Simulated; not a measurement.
# Ga3Mg3Tm3, PBEsol +U: a self-consistent calculation at fixed positions

Program: an electronic-structure code (development build), plane waves with its own PAW datasets. The cell is a known structure type with other elements put in, at an estimated volume. It was generated, and needn't be a real material.

## Input

Lengths are in Å, energies in eV and positions fractional. Keys for the starting density, mixing and convergence are left out.

```yaml
crystal:
  lattice:
    - [3.664168, 6.346521, 0.0]
    - [-3.664168, 6.346521, 0.0]
    - [0.0, 0.0, 4.427962]
  atoms:
    - { symbol: Ga, position: [0.0, 0.0, 0.0] }
    - { symbol: Ga, position: [0.3333, 0.3334, 0.5] }
    - { symbol: Ga, position: [0.6667, 0.6666, 0.5] }
    - { symbol: Mg, position: [0.7572, 0.2428, 0.5] }
    - { symbol: Mg, position: [0.2428, 0.0, 0.5] }
    - { symbol: Mg, position: [0.0, 0.7572, 0.5] }
    - { symbol: Tm, position: [0.4224, 0.5776, 0.0] }
    - { symbol: Tm, position: [0.5776, 0.0, 0.0] }
    - { symbol: Tm, position: [0.0, 0.4224, 0.0] }
kpoints:
  mp_grid: { grid: [3, 3, 4], shift: [0.0, 0.0, 0.0] }
magnetization:
  spin_polarized: false
scf:
  occupations: { method: fermi_dirac, width: 0.0907 }
hamiltonian:
  pseudopotentials: { kind: paw }
  xc: pbesol
  hubbard:
    projectors: all-electron-ortho-atomic
    sites: [{ species: Tm, l: f, u_eff: 5.49 }]
basis:
  ecutwfc: 420
```

## Result

- Free energy: -55349.5085 eV per cell, -6149.9454 eV per atom (its zero depends on the PAW datasets)
- Energy extrapolated to zero smearing: -55349.2848 eV per cell
- Valence electrons: 138
- k-points at the start of the run: 12
- Spin: not polarised

Electrons near each atom are the smooth valence density's integral over a sphere (radii in Å: Ga 1.40, Mg 1.40, Tm 1.40). The spheres may overlap, only waves up to 11 Å⁻¹ are summed, and the values aren't ionic charges.

| Atom | Electrons |
|---|---|
| Ga 1 | 12.11 |
| Ga 2 | 12.05 |
| Ga 3 | 12.05 |
| Mg 4 | 8.96 |
| Mg 5 | 8.96 |
| Mg 6 | 8.96 |
| Tm 7 | 20.83 |
| Tm 8 | 20.83 |
| Tm 9 | 20.83 |

Eigenvalues of the Hubbard occupation matrices (for one spin):

- Tm 7 4f: 0.37 1.00 1.00 1.00 1.00 1.00 1.00
- Tm 8 4f: 0.37 1.00 1.00 1.00 1.00 1.00 1.00
- Tm 9 4f: 0.37 1.00 1.00 1.00 1.00 1.00 1.00

Long-wave Fourier components of the smooth valence density, as its integral over the cell times exp(-iG·r), in electrons:

| h k l | d, Å | Re | Im |
|---|---|---|---|
| 0 1 0 | 6.346 | -6.06 | 0.00 |
| 1 0 0 | 6.346 | -6.05 | 0.00 |
| 1 1 0 | 6.346 | -6.05 | 0.00 |
| 0 0 1 | 4.428 | 20.9 | 0.00 |
| 1 2 0 | 3.664 | 2.30 | 16.1 |
| 1 -1 0 | 3.664 | 2.30 | 16.1 |
| 2 1 0 | 3.664 | 2.30 | -16.1 |
| 0 1 1 | 3.631 | -1.61 | 0.00 |
| 0 1 -1 | 3.631 | -1.61 | 0.00 |
| 1 0 1 | 3.631 | -1.62 | 0.00 |
| 1 0 -1 | 3.631 | -1.62 | 0.00 |
| 1 1 1 | 3.631 | -1.62 | 0.00 |
| 1 1 -1 | 3.631 | -1.62 | 0.00 |
| 0 2 0 | 3.173 | 27.3 | 0.00 |

This state isn't known to be the ground state.
